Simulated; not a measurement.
# HoS2Rb, a composed functional: a self-consistent calculation at fixed positions

Program: an electronic-structure code (development build), plane waves with its own PAW datasets. The cell is strained, with displaced atoms. It was generated, and needn't be a real material.

## Input

Lengths are in Å, energies in eV and positions fractional. Keys for the starting density, mixing and convergence are left out.

```yaml
crystal:
  lattice:
    - [2.002178, 3.51033, -0.013009]
    - [-2.034004, 3.528705, -0.013075]
    - [0.010733, -2.374751, 7.619574]
  atoms:
    - { symbol: Ho, position: [0.497524, 0.434772, 0.495974] }
    - { symbol: S, position: [0.258935, 0.210537, 0.68718] }
    - { symbol: S, position: [0.754906, 0.774791, 0.281009] }
    - { symbol: Rb, position: [0.089294, 0.930734, 0.010196] }
kpoints:
  mp_grid: { grid: [5, 5, 3], shift: [0.5, 0.5, 0.5] }
magnetization:
  spin_polarized: false
scf:
  occupations: { method: fermi_dirac }
  lower_state_search: standard
hamiltonian:
  pseudopotentials: { kind: paw }
  xc: { exchange: r2scan, correlation: pbe }
basis:
  ecutwfc: 500
```

## Result

- Free energy: -16423.3229 eV per cell, -4105.8307 eV per atom (its zero depends on the PAW datasets)
- Energy extrapolated to zero smearing: -16423.1458 eV per cell
- Valence electrons: 42
- k-points at the start of the run: 38
- Spin: not polarised

Electrons near each atom are the smooth valence density's integral over a sphere (radii in Å: Ho 1.40, S 1.32, Rb 1.40). The spheres may overlap, only waves up to 11 Å⁻¹ are summed, and the values aren't ionic charges.

| Atom | Electrons |
|---|---|
| Ho 1 | 18.77 |
| S 2 | 5.42 |
| S 3 | 5.42 |
| Rb 4 | 7.52 |

Long-wave Fourier components of the smooth valence density, as its integral over the cell times exp(-iG·r), in electrons:

| h k l | d, Å | Re | Im |
|---|---|---|---|
| 0 0 1 | 7.611 | -14.6 | -1.31 |
| 0 0 2 | 3.805 | 14.5 | -1.14 |
| 1 1 -1 | 3.482 | -7.85 | -6.13 |
| 0 1 0 | 3.472 | -7.58 | -3.71 |
| 1 0 0 | 3.446 | -10.5 | -2.83 |
| 0 1 -1 | 3.363 | 11.2 | 8.09 |
| 1 1 0 | 3.356 | 11.5 | 5.38 |
| 1 0 -1 | 3.339 | 12.5 | -1.53 |
| 1 1 -2 | 3.006 | 21.6 | 3.92 |
| 0 1 1 | 2.988 | 20.7 | 7.85 |
| 1 0 1 | 2.971 | 21.8 | -1.56 |
| 0 1 -2 | 2.790 | -7.00 | -2.81 |
| 1 1 1 | 2.778 | -5.63 | -6.07 |
| 1 0 -2 | 2.777 | -6.77 | -1.80 |

This state isn't known to be the ground state.
